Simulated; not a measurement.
# Co6W2, PBE: a self-consistent calculation at fixed positions

Program: an electronic-structure code (development build), plane waves with its own PAW datasets. The cell is a known structure type with other elements put in, then strained and with its atoms displaced. It was generated, and needn't be a real material.

## Input

Lengths are in Å, energies in eV and positions fractional. Keys for the starting density, mixing and convergence are left out.

```yaml
crystal:
  lattice:
    - [4.985064, 0.021328, -0.026057]
    - [0.017807, 4.241653, 0.065999]
    - [-0.022887, 0.069434, 4.308829]
  atoms:
    - { symbol: Co, position: [0.255995, 0.005953, 0.153385] }
    - { symbol: Co, position: [0.743851, 0.99313, 0.1663] }
    - { symbol: Co, position: [0.742621, 0.469341, 0.84423] }
    - { symbol: Co, position: [0.242081, 0.500548, 0.854111] }
    - { symbol: Co, position: [0.999589, 0.506347, 0.351073] }
    - { symbol: Co, position: [0.526385, 0.009995, 0.663475] }
    - { symbol: W, position: [0.995365, 0.011058, 0.634973] }
    - { symbol: W, position: [0.482981, 0.49641, 0.34152] }
kpoints:
  mp_grid: { grid: [4, 4, 4], shift: [0.0, 0.0, 0.0] }
magnetization:
  spin_polarized: false
scf:
  occupations: { method: fermi_dirac }
  lower_state_search: "off"
hamiltonian:
  pseudopotentials: { kind: paw }
  xc: pbe
basis:
  ecutwfc: 420
```

## Result

- Free energy: -51526.1132 eV per cell, -6440.7642 eV per atom (its zero depends on the PAW datasets)
- Energy extrapolated to zero smearing: -51525.9243 eV per cell
- Valence electrons: 130
- k-points at the start of the run: 36
- Spin: not polarised

Electrons near each atom are the smooth valence density's integral over a sphere (radii in Å: Co 1.39, W 1.40). The spheres may overlap, only waves up to 11 Å⁻¹ are summed, and the values aren't ionic charges.

| Atom | Electrons |
|---|---|
| Co 1 | 17.39 |
| Co 2 | 17.41 |
| Co 3 | 17.34 |
| Co 4 | 17.38 |
| Co 5 | 17.50 |
| Co 6 | 17.45 |
| W 7 | 12.91 |
| W 8 | 12.91 |

Long-wave Fourier components of the smooth valence density, as its integral over the cell times exp(-iG·r), in electrons:

| h k l | d, Å | Re | Im |
|---|---|---|---|
| 1 0 0 | 4.985 | -0.83 | 1.69 |
| 0 0 1 | 4.307 | 4.34 | -1.08 |
| 0 1 0 | 4.240 | 0.20 | -3.90 |
| 1 0 -1 | 3.276 | 0.10 | 5.68 |
| 1 1 0 | 3.244 | -9.55 | 4.56 |
| 1 0 1 | 3.242 | -5.18 | -10.5 |
| 1 -1 0 | 3.216 | -12.9 | 2.39 |
| 0 1 1 | 3.071 | 2.45 | -9.76 |
| 0 1 -1 | 2.975 | -4.34 | 8.32 |
| 1 -1 -1 | 2.616 | 4.90 | 1.89 |
| 1 1 1 | 2.613 | 5.29 | 0.62 |
| 1 1 -1 | 2.570 | 6.15 | -4.49 |
| 1 -1 1 | 2.539 | 3.77 | -4.12 |
| 2 0 0 | 2.492 | -11.7 | -4.28 |

This state isn't known to be the ground state.
